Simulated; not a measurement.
# Ca2Pd6O8, PBE: a self-consistent calculation at fixed positions

Program: an electronic-structure code (development build), plane waves with its own PAW datasets. The cell matches entry 1008075 of the Crystallography Open Database, at 1.009 times its volume per atom.

## Input

Lengths are in Å, energies in eV and positions fractional. Keys for the starting density, mixing and convergence are left out.

```yaml
crystal:
  lattice:
    - [5.76492, 0.0, 0.0]
    - [0.0, 5.76492, 0.0]
    - [0.0, 0.0, 5.76492]
  atoms:
    - { symbol: Ca, position: [0.0, 0.0, 0.0] }
    - { symbol: Ca, position: [0.5, 0.5, 0.5] }
    - { symbol: Pd, position: [0.25, 0.0, 0.5] }
    - { symbol: Pd, position: [0.5, 0.75, 0.0] }
    - { symbol: Pd, position: [0.75, 0.0, 0.5] }
    - { symbol: Pd, position: [0.5, 0.25, 0.0] }
    - { symbol: Pd, position: [0.0, 0.5, 0.75] }
    - { symbol: Pd, position: [0.0, 0.5, 0.25] }
    - { symbol: O, position: [0.25, 0.25, 0.25] }
    - { symbol: O, position: [0.25, 0.75, 0.75] }
    - { symbol: O, position: [0.75, 0.75, 0.25] }
    - { symbol: O, position: [0.75, 0.25, 0.75] }
    - { symbol: O, position: [0.75, 0.75, 0.75] }
    - { symbol: O, position: [0.75, 0.25, 0.25] }
    - { symbol: O, position: [0.25, 0.25, 0.75] }
    - { symbol: O, position: [0.25, 0.75, 0.25] }
kpoints:
  mp_grid: { grid: [3, 3, 3], shift: [0.5, 0.5, 0.5] }
magnetization:
  spin_polarized: false
scf:
  occupations: { method: gaussian, width: 0.0294 }
  lower_state_search: "off"
hamiltonian:
  pseudopotentials: { kind: paw }
  xc: pbe
basis:
  ecutwfc: 420
```

## Result

- Free energy: -50009.0824 eV per cell, -3125.5676 eV per atom (its zero depends on the PAW datasets)
- Energy extrapolated to zero smearing: -50009.0824 eV per cell
- Valence electrons: 176
- k-points at the start of the run: 4
- Spin: not polarised

Electrons near each atom are the smooth valence density's integral over a sphere (radii in Å: Ca 1.40, Pd 1.40, O 0.95). The spheres may overlap, only waves up to 11 Å⁻¹ are summed, and the values aren't ionic charges.

| Atom | Electrons |
|---|---|
| Ca 1 | 8.56 |
| Ca 2 | 8.56 |
| Pd 3 | 17.58 |
| Pd 4 | 17.58 |
| Pd 5 | 17.58 |
| Pd 6 | 17.58 |
| Pd 7 | 17.58 |
| Pd 8 | 17.58 |
| O 9 | 5.67 |
| O 10 | 5.67 |
| O 11 | 5.67 |
| O 12 | 5.67 |
| O 13 | 5.67 |
| O 14 | 5.67 |
| O 15 | 5.67 |
| O 16 | 5.67 |

Long-wave Fourier components of the smooth valence density, as its integral over the cell times exp(-iG·r), in electrons:

| h k l | d, Å | Re | Im |
|---|---|---|---|
| 0 1 1 | 4.076 | -13.9 | 0.00 |
| 0 1 -1 | 4.076 | -13.9 | 0.00 |
| 1 0 1 | 4.076 | -13.9 | 0.00 |
| 1 0 -1 | 4.076 | -13.9 | 0.00 |
| 1 1 0 | 4.076 | -13.9 | 0.00 |
| 1 -1 0 | 4.076 | -13.9 | 0.00 |
| 0 0 2 | 2.882 | -0.75 | 0.00 |
| 0 2 0 | 2.882 | -0.75 | 0.00 |
| 2 0 0 | 2.882 | -0.75 | 0.00 |
| 0 1 2 | 2.578 | 40.5 | 0.00 |
| 0 1 -2 | 2.578 | 40.5 | 0.00 |
| 0 2 1 | 2.578 | -40.5 | 0.00 |
| 0 2 -1 | 2.578 | -40.5 | 0.00 |
| 1 0 2 | 2.578 | -40.5 | 0.00 |

This state isn't known to be the ground state.
